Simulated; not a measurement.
# CCl, LC-ωPBE: a self-consistent calculation at fixed positions

Program: an electronic-structure code (development build), plane waves with its own PAW datasets. The system is an isolated atom, molecule or cluster in a periodic box.

## Input

Lengths are in Å, energies in eV and positions fractional. Keys for the starting density, mixing and convergence are left out.

```yaml
crystal:
  lattice:
    - [9.860883, 0.0, 0.0]
    - [0.0, 11.400598, 0.0]
    - [0.0, 0.0, 10.138153]
  atoms:
    - { symbol: C, position: [0.512291333, 0.581456065, 0.480381881], spin: 1.0 }
    - { symbol: Cl, position: [0.487708667, 0.418543935, 0.519618119] }
kpoints:
  mp_grid: { grid: [1, 1, 1], shift: [0, 0, 0] }
magnetization:
  spin_polarized: true
scf:
  occupations: { method: fermi_dirac }
hamiltonian:
  pseudopotentials: { kind: paw }
  xc: lc_wpbe
basis:
  ecutwfc: 420
```

## Result

- Free energy: -1327.0637 eV per cell, -663.5318 eV per atom (its zero depends on the PAW datasets)
- Energy extrapolated to zero smearing: -1327.0637 eV per cell
- Valence electrons: 11
- k-points at the start of the run: 1
- Spin: collinear
- Total spin moment of the cell: about 1.0 μB

Electrons near each atom are the smooth valence density's integral over a sphere (radii in Å: C 1.06, Cl 1.28). The spheres may overlap, only waves up to 11 Å⁻¹ are summed, and the values aren't ionic charges. The spin moments are the program's own, from other spheres that don't overlap.

| Atom | Electrons | Spin moment, μB |
|---|---|---|
| C 1 | 3.04 | 0.58 |
| Cl 2 | 6.18 | 0.02 |

Long-wave Fourier components of the smooth valence density, as its integral over the cell times exp(-iG·r), in electrons:

| h k l | d, Å | Re | Im |
|---|---|---|---|
| 0 1 0 | 11.401 | -9.12 | -1.41 |
| 0 0 1 | 10.138 | -10.2 | 0.34 |
| 1 0 0 | 9.861 | -10.3 | -0.21 |
| 0 1 1 | 7.576 | 9.05 | 1.01 |
| 0 1 -1 | 7.576 | 7.89 | 1.60 |
| 1 1 0 | 7.458 | 8.15 | 1.47 |
| 1 -1 0 | 7.458 | 8.90 | -1.10 |
| 1 0 1 | 7.069 | 9.67 | -0.12 |
| 1 0 -1 | 7.069 | 9.44 | 0.51 |
| 1 1 1 | 6.008 | -8.23 | -1.09 |
| 1 1 -1 | 6.008 | -6.95 | -1.63 |
| 1 -1 1 | 6.008 | -7.83 | 1.28 |
| 1 -1 -1 | 6.008 | -8.72 | 0.74 |
| 0 2 0 | 5.700 | 4.66 | 2.15 |

This state isn't known to be the ground state.
